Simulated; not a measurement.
# Ir2B2Ba, PBE: a self-consistent calculation at fixed positions

Program: an electronic-structure code (development build), plane waves with its own PAW datasets. The cell matches entry 7209455 of the Crystallography Open Database, at 1.011 times its volume per atom.

## Input

Lengths are in Å, energies in eV and positions fractional. Keys for the starting density, mixing and convergence are left out.

```yaml
crystal:
  lattice:
    - [0.0, 3.949426, 0.0]
    - [3.949426, 0.0, 0.0]
    - [1.974713, 1.974713, -5.72441]
  atoms:
    - { symbol: Ir, position: [0.75, 0.25, 0.5] }
    - { symbol: Ir, position: [0.25, 0.75, 0.5] }
    - { symbol: B, position: [0.375, 0.375, 0.25] }
    - { symbol: B, position: [0.625, 0.625, 0.75] }
    - { symbol: Ba, position: [0.0, 0.0, 0.0] }
kpoints:
  mp_grid: { grid: [5, 5, 3], shift: [0.5, 0.5, 0.0] }
magnetization:
  spin_polarized: false
scf:
  occupations: { method: fermi_dirac }
  lower_state_search: "off"
hamiltonian:
  pseudopotentials: { kind: paw }
  xc: pbe
basis:
  ecutwfc: 420
```

## Result

- Free energy: -30131.3177 eV per cell, -6026.2635 eV per atom (its zero depends on the PAW datasets)
- Energy extrapolated to zero smearing: -30131.2635 eV per cell
- Valence electrons: 50
- k-points at the start of the run: 24
- Spin: not polarised

Electrons near each atom are the smooth valence density's integral over a sphere (radii in Å: Ir 1.40, B 1.15, Ba 1.40). The spheres may overlap, only waves up to 11 Å⁻¹ are summed, and the values aren't ionic charges.

| Atom | Electrons |
|---|---|
| Ir 1 | 15.85 |
| Ir 2 | 15.85 |
| B 3 | 2.43 |
| B 4 | 2.43 |
| Ba 5 | 7.44 |

Long-wave Fourier components of the smooth valence density, as its integral over the cell times exp(-iG·r), in electrons:

| h k l | d, Å | Re | Im |
|---|---|---|---|
| 0 0 1 | 5.724 | -21.9 | 0.00 |
| 0 1 0 | 3.733 | 2.32 | 0.00 |
| 0 1 1 | 3.733 | 2.32 | 0.00 |
| 1 0 0 | 3.733 | 2.32 | 0.00 |
| 1 0 1 | 3.733 | 2.32 | 0.00 |
| 0 0 2 | 2.862 | 19.4 | 0.00 |
| 1 1 1 | 2.793 | -13.1 | 0.00 |
| 1 -1 0 | 2.793 | -13.1 | 0.00 |
| 0 1 2 | 2.744 | 4.35 | 0.00 |
| 0 1 -1 | 2.744 | 4.35 | 0.00 |
| 1 0 2 | 2.744 | 4.35 | 0.00 |
| 1 0 -1 | 2.744 | 4.35 | 0.00 |
| 1 1 0 | 2.510 | 18.5 | 0.00 |
| 1 1 2 | 2.510 | 18.5 | 0.00 |

This state isn't known to be the ground state.
